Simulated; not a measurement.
# Bi4La2Au2, a composed functional: a self-consistent calculation at fixed positions

Program: an electronic-structure code (development build), plane waves with its own PAW datasets. The cell is a known structure type with other elements put in, at an estimated volume, with no exact symmetry. It was generated, and needn't be a real material.

## Input

Lengths are in Å, energies in eV and positions fractional. Keys for the starting density, mixing and convergence are left out.

```yaml
crystal:
  lattice:
    - [4.59625584, -0.01871284, -0.02112516]
    - [-0.01871284, 4.55252481, 0.05638432]
    - [-0.04540201, 0.121185, 9.52668669]
  atoms:
    - { symbol: Bi, position: [0.259826, 0.249811, 0.831621] }
    - { symbol: Bi, position: [0.769027, 0.761842, 0.176867] }
    - { symbol: La, position: [0.752206, 0.756406, 0.763041] }
    - { symbol: La, position: [0.240936, 0.255992, 0.232471] }
    - { symbol: Bi, position: [0.743277, 0.249679, 0.481443] }
    - { symbol: Bi, position: [0.25242, 0.750365, 0.502678] }
    - { symbol: Au, position: [0.728378, 0.24993, 0.015029] }
    - { symbol: Au, position: [0.223259, 0.773386, 0.994331] }
kpoints:
  mp_grid: { grid: [4, 4, 2], shift: [0.5, 0.5, 0.5] }
magnetization:
  spin_polarized: false
scf:
  occupations: { method: fermi_dirac }
  lower_state_search: "off"
hamiltonian:
  pseudopotentials: { kind: paw }
  xc: { exchange: { rpbe: 0.81, rpw86: 0.19 }, correlation: lda }
basis:
  ecutwfc: 420
```

## Result

- Free energy: -89300.3264 eV per cell, -11162.5408 eV per atom (its zero depends on the PAW datasets)
- Energy extrapolated to zero smearing: -89300.2614 eV per cell
- Valence electrons: 120
- k-points at the start of the run: 16
- Spin: not polarised

Electrons near each atom are the smooth valence density's integral over a sphere (radii in Å: Bi 1.40, La 1.40, Au 1.40). The spheres may overlap, only waves up to 11 Å⁻¹ are summed, and the values aren't ionic charges.

| Atom | Electrons |
|---|---|
| Bi 1 | 13.13 |
| Bi 2 | 13.13 |
| La 3 | 8.32 |
| La 4 | 8.38 |
| Bi 5 | 13.00 |
| Bi 6 | 12.99 |
| Au 7 | 18.11 |
| Au 8 | 18.12 |

Long-wave Fourier components of the smooth valence density, as its integral over the cell times exp(-iG·r), in electrons:

| h k l | d, Å | Re | Im |
|---|---|---|---|
| 0 0 1 | 9.524 | 23.1 | -2.77 |
| 0 0 2 | 4.762 | 26.5 | 0.71 |
| 1 0 0 | 4.596 | 0.98 | -0.02 |
| 0 1 0 | 4.551 | 3.13 | -0.23 |
| 1 0 -1 | 4.154 | -7.97 | 1.03 |
| 0 1 1 | 4.147 | 5.26 | -0.99 |
| 1 0 1 | 4.124 | 10.7 | -2.22 |
| 0 1 -1 | 4.067 | -0.47 | -0.71 |
| 0 1 2 | 3.332 | 13.2 | -0.81 |
| 1 0 -2 | 3.322 | -14.3 | -0.22 |
| 1 0 2 | 3.292 | 12.7 | -2.06 |
| 0 1 -2 | 3.250 | -9.96 | -0.18 |
| 1 -1 0 | 3.247 | -15.4 | -6.22 |
| 1 1 0 | 3.221 | 16.2 | 4.52 |

This state isn't known to be the ground state.
